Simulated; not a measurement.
# BrF2, PBE: a self-consistent calculation at fixed positions

Program: an electronic-structure code (development build), plane waves with its own PAW datasets. The system is an isolated atom, molecule or cluster in a periodic box.

## Input

Lengths are in Å, energies in eV and positions fractional. Keys for the starting density, mixing and convergence are left out.

```yaml
crystal:
  lattice:
    - [10.860118, 0.0, 0.0]
    - [0.0, 12.306974, 0.0]
    - [0.0, 0.0, 13.600433]
  atoms:
    - { symbol: Br, position: [0.50156288, 0.497513123, 0.501304281] }
    - { symbol: F, position: [0.493913355, 0.564153042, 0.394396064] }
    - { symbol: F, position: [0.506086645, 0.435846958, 0.605603936] }
kpoints:
  mp_grid: { grid: [1, 1, 1], shift: [0.0, 0.0, 0.0] }
magnetization:
  spin_polarized: false
scf:
  occupations: { method: methfessel_paxton, width: 0.0265 }
  lower_state_search: "off"
hamiltonian:
  pseudopotentials: { kind: paw }
  xc: pbe
total_charge: 1
basis:
  ecutwfc: 420
```

## Result

- Free energy: -4385.0707 eV per cell, -1461.6902 eV per atom (its zero depends on the PAW datasets)
- Energy extrapolated to zero smearing: -4385.0669 eV per cell
- Valence electrons: 20
- k-points at the start of the run: 1
- Spin: not polarised

Electrons near each atom are the smooth valence density's integral over a sphere (radii in Å: Br 1.40, F 0.96). The spheres may overlap, only waves up to 11 Å⁻¹ are summed, and the values aren't ionic charges.

| Atom | Electrons |
|---|---|
| Br 1 | 7.52 |
| F 2 | 6.65 |
| F 3 | 6.72 |

Long-wave Fourier components of the smooth valence density, as its integral over the cell times exp(-iG·r), in electrons:

| h k l | d, Å | Re | Im |
|---|---|---|---|
| 0 0 1 | 13.600 | -16.7 | 0.03 |
| 0 1 0 | 12.307 | -18.4 | -0.08 |
| 1 0 0 | 10.860 | -19.3 | 0.05 |
| 0 1 1 | 9.126 | 18.6 | 0.05 |
| 0 1 -1 | 9.126 | 12.1 | 0.11 |
| 1 0 1 | 8.486 | 15.7 | -0.08 |
| 1 0 -1 | 8.486 | 16.4 | -0.02 |
| 1 1 0 | 8.143 | 17.9 | 0.02 |
| 1 -1 0 | 8.143 | 17.5 | -0.13 |
| 1 1 1 | 6.987 | -17.8 | 0.01 |
| 1 1 -1 | 6.987 | -12.0 | -0.05 |
| 1 -1 1 | 6.987 | -11.1 | 0.15 |
| 1 -1 -1 | 6.987 | -18.1 | 0.09 |
| 0 0 2 | 6.800 | 8.34 | -0.06 |

This state isn't known to be the ground state.
